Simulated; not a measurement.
# S4Br4Sb4, a composed functional: a self-consistent calculation at fixed positions

Program: an electronic-structure code (development build), plane waves with its own PAW datasets. The cell is strained, with displaced atoms. It was generated, and needn't be a real material.

## Input

Lengths are in Å, energies in eV and positions fractional. Keys for the starting density, mixing and convergence are left out.

```yaml
crystal:
  lattice:
    - [8.33058, 0.028956, -0.013042]
    - [0.034252, 9.776722, -0.08624]
    - [-0.006282, -0.035118, 3.876137]
  atoms:
    - { symbol: S, position: [0.825774, 0.076519, 0.24773] }
    - { symbol: S, position: [0.173443, 0.92435, 0.735886] }
    - { symbol: S, position: [0.324074, 0.421565, 0.244725] }
    - { symbol: S, position: [0.675386, 0.579102, 0.740232] }
    - { symbol: Br, position: [0.514184, 0.837181, 0.248298] }
    - { symbol: Br, position: [0.488323, 0.162704, 0.747516] }
    - { symbol: Br, position: [0.010462, 0.661838, 0.253275] }
    - { symbol: Br, position: [0.983756, 0.336028, 0.755579] }
    - { symbol: Sb, position: [0.121632, 0.147456, 0.233054] }
    - { symbol: Sb, position: [0.877027, 0.851681, 0.740292] }
    - { symbol: Sb, position: [0.61935, 0.355925, 0.257678] }
    - { symbol: Sb, position: [0.382153, 0.64802, 0.760007] }
kpoints:
  mp_grid: { grid: [2, 2, 5], shift: [0.5, 0.0, 0.0] }
magnetization:
  spin_polarized: false
scf:
  occupations: { method: fermi_dirac }
  lower_state_search: "off"
hamiltonian:
  pseudopotentials: { kind: paw }
  xc:
    exchange: { pbe: { weight: 1.0, kappa: 0.805, mu: 0.2192 } }
    correlation: pbesol
basis:
  ecutwfc: 420
```

## Result

- Free energy: -40756.9200 eV per cell, -3396.4100 eV per atom (its zero depends on the PAW datasets)
- Energy extrapolated to zero smearing: -40756.9197 eV per cell
- Valence electrons: 112
- k-points at the start of the run: 10
- Spin: not polarised

Electrons near each atom are the smooth valence density's integral over a sphere (radii in Å: S 1.32, Br 1.40, Sb 1.40). The spheres may overlap, only waves up to 11 Å⁻¹ are summed, and the values aren't ionic charges.

| Atom | Electrons |
|---|---|
| S 1 | 5.17 |
| S 2 | 5.17 |
| S 3 | 5.17 |
| S 4 | 5.19 |
| Br 5 | 6.02 |
| Br 6 | 6.02 |
| Br 7 | 6.03 |
| Br 8 | 6.02 |
| Sb 9 | 12.78 |
| Sb 10 | 12.78 |
| Sb 11 | 12.79 |
| Sb 12 | 12.79 |

Long-wave Fourier components of the smooth valence density, as its integral over the cell times exp(-iG·r), in electrons:

| h k l | d, Å | Re | Im |
|---|---|---|---|
| 0 1 0 | 9.775 | -0.15 | 0.20 |
| 1 0 0 | 8.330 | -0.32 | 0.50 |
| 1 1 0 | 6.362 | 18.1 | -0.52 |
| 1 -1 0 | 6.319 | 19.3 | 0.02 |
| 0 2 0 | 4.888 | -11.9 | 0.00 |
| 1 2 0 | 4.229 | -18.5 | -0.09 |
| 1 -2 0 | 4.203 | 18.2 | 0.21 |
| 2 0 0 | 4.165 | 10.6 | 0.14 |
| 0 0 1 | 3.876 | 0.30 | 0.02 |
| 2 1 0 | 3.841 | -25.7 | -0.01 |
| 2 -1 0 | 3.822 | 24.6 | -0.10 |
| 0 1 -1 | 3.625 | 25.2 | -1.10 |
| 0 1 1 | 3.581 | -25.0 | -0.62 |
| 1 0 -1 | 3.518 | 0.57 | -1.71 |

This state isn't known to be the ground state.
